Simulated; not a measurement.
# K2OsO2Cl4, PBE: a self-consistent calculation at fixed positions

Program: an electronic-structure code (development build), plane waves with its own PAW datasets. The cell is strained, with displaced atoms. It was generated, and needn't be a real material.

## Input

Lengths are in Å, energies in eV and positions fractional. Keys for the starting density, mixing and convergence are left out.

```yaml
crystal:
  lattice:
    - [-3.334591, 3.470626, 4.180236]
    - [3.451082, -3.456695, 4.26216]
    - [3.258414, 3.380518, -4.169108]
  atoms:
    - { symbol: K, position: [0.772915, 0.245979, 0.527374] }
    - { symbol: K, position: [0.257602, 0.742451, 0.502181] }
    - { symbol: Os, position: [0.017465, 0.017105, 0.030061] }
    - { symbol: O, position: [0.216798, 0.204407, 0.033248] }
    - { symbol: O, position: [0.823021, 0.810937, 0.011788] }
    - { symbol: Cl, position: [0.242669, 0.250228, 0.477319] }
    - { symbol: Cl, position: [0.219586, 0.760557, 0.986125] }
    - { symbol: Cl, position: [0.756104, 0.738688, 0.509405] }
    - { symbol: Cl, position: [0.759148, 0.24247, 0.008162] }
kpoints:
  mp_grid: { grid: [4, 4, 4], shift: [0.5, 0.5, 0.5] }
magnetization:
  spin_polarized: false
scf:
  occupations: { method: fermi_dirac }
  lower_state_search: "off"
hamiltonian:
  pseudopotentials: { kind: paw }
  xc: pbe
basis:
  ecutwfc: 420
```

## Result

- Free energy: -19917.3202 eV per cell, -2213.0356 eV per atom (its zero depends on the PAW datasets)
- Energy extrapolated to zero smearing: -19917.3202 eV per cell
- Valence electrons: 74
- k-points at the start of the run: 32
- Spin: not polarised

Electrons near each atom are the smooth valence density's integral over a sphere (radii in Å: K 1.40, Os 1.40, O 0.95, Cl 1.28). The spheres may overlap, only waves up to 11 Å⁻¹ are summed, and the values aren't ionic charges.

| Atom | Electrons |
|---|---|
| K 1 | 7.83 |
| K 2 | 7.83 |
| Os 3 | 17.18 |
| O 4 | 5.90 |
| O 5 | 5.89 |
| Cl 6 | 6.49 |
| Cl 7 | 6.39 |
| Cl 8 | 6.26 |
| Cl 9 | 6.31 |

Long-wave Fourier components of the smooth valence density, as its integral over the cell times exp(-iG·r), in electrons:

| h k l | d, Å | Re | Im |
|---|---|---|---|
| 1 0 0 | 5.328 | 18.9 | -1.74 |
| 0 1 0 | 5.323 | 16.4 | -1.52 |
| 0 1 -1 | 5.309 | 19.1 | 1.19 |
| 1 0 -1 | 5.181 | 18.6 | 1.03 |
| 1 -1 0 | 4.847 | 9.67 | -0.20 |
| 0 0 1 | 4.739 | 9.11 | -2.82 |
| 1 1 -1 | 4.220 | 10.9 | -0.15 |
| 1 -1 1 | 3.425 | 13.8 | -7.34 |
| 1 -1 -1 | 3.353 | 13.9 | 2.12 |
| 0 2 -1 | 3.211 | 13.1 | 1.68 |
| 1 1 0 | 3.187 | 12.6 | -1.33 |
| 2 0 -1 | 3.156 | 13.2 | -1.68 |
| 1 1 -2 | 3.117 | 13.2 | 2.60 |
| 1 -2 1 | 2.901 | 12.2 | -1.81 |

This state isn't known to be the ground state.
